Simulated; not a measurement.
# Te2Sn2Zr2, PBEsol: a self-consistent calculation at fixed positions

Program: an electronic-structure code (development build), plane waves with its own PAW datasets. The cell is a known structure type with other elements put in, then strained and with its atoms displaced. It was generated, and needn't be a real material.

## Input

Lengths are in Å, energies in eV and positions fractional. Keys for the starting density, mixing and convergence are left out.

```yaml
crystal:
  lattice:
    - [4.008337, 0.071083, 0.051879]
    - [0.071083, 3.964266, -0.012311]
    - [0.111212, -0.026391, 8.552393]
  atoms:
    - { symbol: Te, position: [0.966125, 0.503659, 0.67236] }
    - { symbol: Te, position: [0.509202, 0.978426, 0.362877] }
    - { symbol: Sn, position: [0.936532, 0.999735, 0.000575] }
    - { symbol: Sn, position: [0.498188, 0.54082, 0.007319] }
    - { symbol: Zr, position: [0.954935, 0.506807, 0.289366] }
    - { symbol: Zr, position: [0.501173, 0.035198, 0.737405] }
kpoints:
  mp_grid: { grid: [5, 5, 2], shift: [0.5, 0.5, 0.0] }
magnetization:
  spin_polarized: false
scf:
  occupations: { method: gaussian, width: 0.0392 }
  lower_state_search: "off"
hamiltonian:
  pseudopotentials: { kind: paw }
  xc: pbesol
basis:
  ecutwfc: 420
```

## Result

- Free energy: -33962.3135 eV per cell, -5660.3856 eV per atom (its zero depends on the PAW datasets)
- Energy extrapolated to zero smearing: -33962.3119 eV per cell
- Valence electrons: 84
- k-points at the start of the run: 26
- Spin: not polarised

Electrons near each atom are the smooth valence density's integral over a sphere (radii in Å: Te 1.40, Sn 1.40, Zr 1.40). The spheres may overlap, only waves up to 11 Å⁻¹ are summed, and the values aren't ionic charges.

| Atom | Electrons |
|---|---|
| Te 1 | 14.34 |
| Te 2 | 14.34 |
| Sn 3 | 12.58 |
| Sn 4 | 12.57 |
| Zr 5 | 10.09 |
| Zr 6 | 10.16 |

Long-wave Fourier components of the smooth valence density, as its integral over the cell times exp(-iG·r), in electrons:

| h k l | d, Å | Re | Im |
|---|---|---|---|
| 0 0 1 | 8.550 | 5.76 | 1.51 |
| 0 0 2 | 4.275 | -2.98 | 3.47 |
| 1 0 0 | 4.005 | -1.37 | 9.20 |
| 0 1 0 | 3.962 | 0.06 | 2.99 |
| 1 0 1 | 3.664 | 0.59 | 5.74 |
| 0 1 -1 | 3.604 | -3.30 | 4.83 |
| 1 0 -1 | 3.591 | -0.11 | -2.66 |
| 0 1 1 | 3.586 | 2.50 | -2.13 |
| 1 0 2 | 2.962 | -3.12 | -12.3 |
| 0 1 -2 | 2.916 | 4.79 | -11.0 |
| 0 1 2 | 2.896 | 2.35 | 16.4 |
| 1 0 -2 | 2.886 | -3.70 | 12.7 |
| 1 1 0 | 2.869 | -13.9 | -1.29 |
| 0 0 3 | 2.850 | 36.9 | -8.12 |

This state isn't known to be the ground state.
